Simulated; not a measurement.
# Pd4Ge8, PBE: a self-consistent calculation at fixed positions

Program: an electronic-structure code (development build), plane waves with its own PAW datasets. The cell is a known structure type with other elements put in, then strained and with its atoms displaced. It was generated, and needn't be a real material.

## Input

Lengths are in Å, energies in eV and positions fractional. Keys for the starting density, mixing and convergence are left out.

```yaml
crystal:
  lattice:
    - [5.733226, 0.007723, 0.009444]
    - [0.007723, 5.744265, 0.003935]
    - [0.009444, 0.003935, 5.734374]
  atoms:
    - { symbol: Pd, position: [0.010849, 0.006188, 0.00087] }
    - { symbol: Pd, position: [0.505683, 0.993944, 0.47743] }
    - { symbol: Pd, position: [0.510918, 0.51833, 0.016119] }
    - { symbol: Pd, position: [0.989309, 0.502671, 0.505009] }
    - { symbol: Ge, position: [0.402968, 0.389058, 0.369795] }
    - { symbol: Ge, position: [0.100579, 0.60831, 0.897903] }
    - { symbol: Ge, position: [0.876765, 0.085477, 0.620007] }
    - { symbol: Ge, position: [0.622842, 0.898509, 0.114421] }
    - { symbol: Ge, position: [0.626292, 0.62319, 0.622368] }
    - { symbol: Ge, position: [0.886932, 0.376927, 0.117057] }
    - { symbol: Ge, position: [0.110987, 0.864066, 0.376773] }
    - { symbol: Ge, position: [0.356111, 0.129621, 0.893474] }
kpoints:
  mp_grid: { grid: [3, 3, 3], shift: [0.0, 0.5, 0.0] }
magnetization:
  spin_polarized: false
scf:
  occupations: { method: fermi_dirac, width: 0.0187 }
  lower_state_search: "off"
hamiltonian:
  pseudopotentials: { kind: paw }
  xc: pbe
basis:
  ecutwfc: 420
```

## Result

- Free energy: -62248.2528 eV per cell, -5187.3544 eV per atom (its zero depends on the PAW datasets)
- Energy extrapolated to zero smearing: -62248.2488 eV per cell
- Valence electrons: 184
- k-points at the start of the run: 14
- Spin: not polarised

Electrons near each atom are the smooth valence density's integral over a sphere (radii in Å: Pd 1.40, Ge 1.40). The spheres may overlap, only waves up to 11 Å⁻¹ are summed, and the values aren't ionic charges.

| Atom | Electrons |
|---|---|
| Pd 1 | 18.03 |
| Pd 2 | 17.87 |
| Pd 3 | 17.90 |
| Pd 4 | 17.83 |
| Ge 5 | 13.29 |
| Ge 6 | 13.34 |
| Ge 7 | 13.26 |
| Ge 8 | 13.42 |
| Ge 9 | 13.35 |
| Ge 10 | 13.49 |
| Ge 11 | 13.36 |
| Ge 12 | 13.30 |

Long-wave Fourier components of the smooth valence density, as its integral over the cell times exp(-iG·r), in electrons:

| h k l | d, Å | Re | Im |
|---|---|---|---|
| 0 1 0 | 5.744 | 0.47 | 3.30 |
| 0 0 1 | 5.734 | 2.97 | -5.41 |
| 1 0 0 | 5.733 | 2.33 | 3.75 |
| 1 1 0 | 4.063 | -1.48 | -0.69 |
| 1 0 1 | 4.061 | 0.95 | 0.92 |
| 0 1 1 | 4.061 | -1.13 | -3.75 |
| 0 1 -1 | 4.056 | 0.17 | -3.84 |
| 1 -1 0 | 4.052 | 2.95 | -1.33 |
| 1 0 -1 | 4.048 | 2.97 | -9.41 |
| 1 1 1 | 3.321 | 17.2 | -7.30 |
| 1 -1 1 | 3.312 | 17.1 | 5.06 |
| 1 1 -1 | 3.310 | 12.7 | -1.90 |
| 1 -1 -1 | 3.307 | 18.1 | -3.14 |
| 0 2 0 | 2.872 | 54.1 | -2.27 |

This state isn't known to be the ground state.
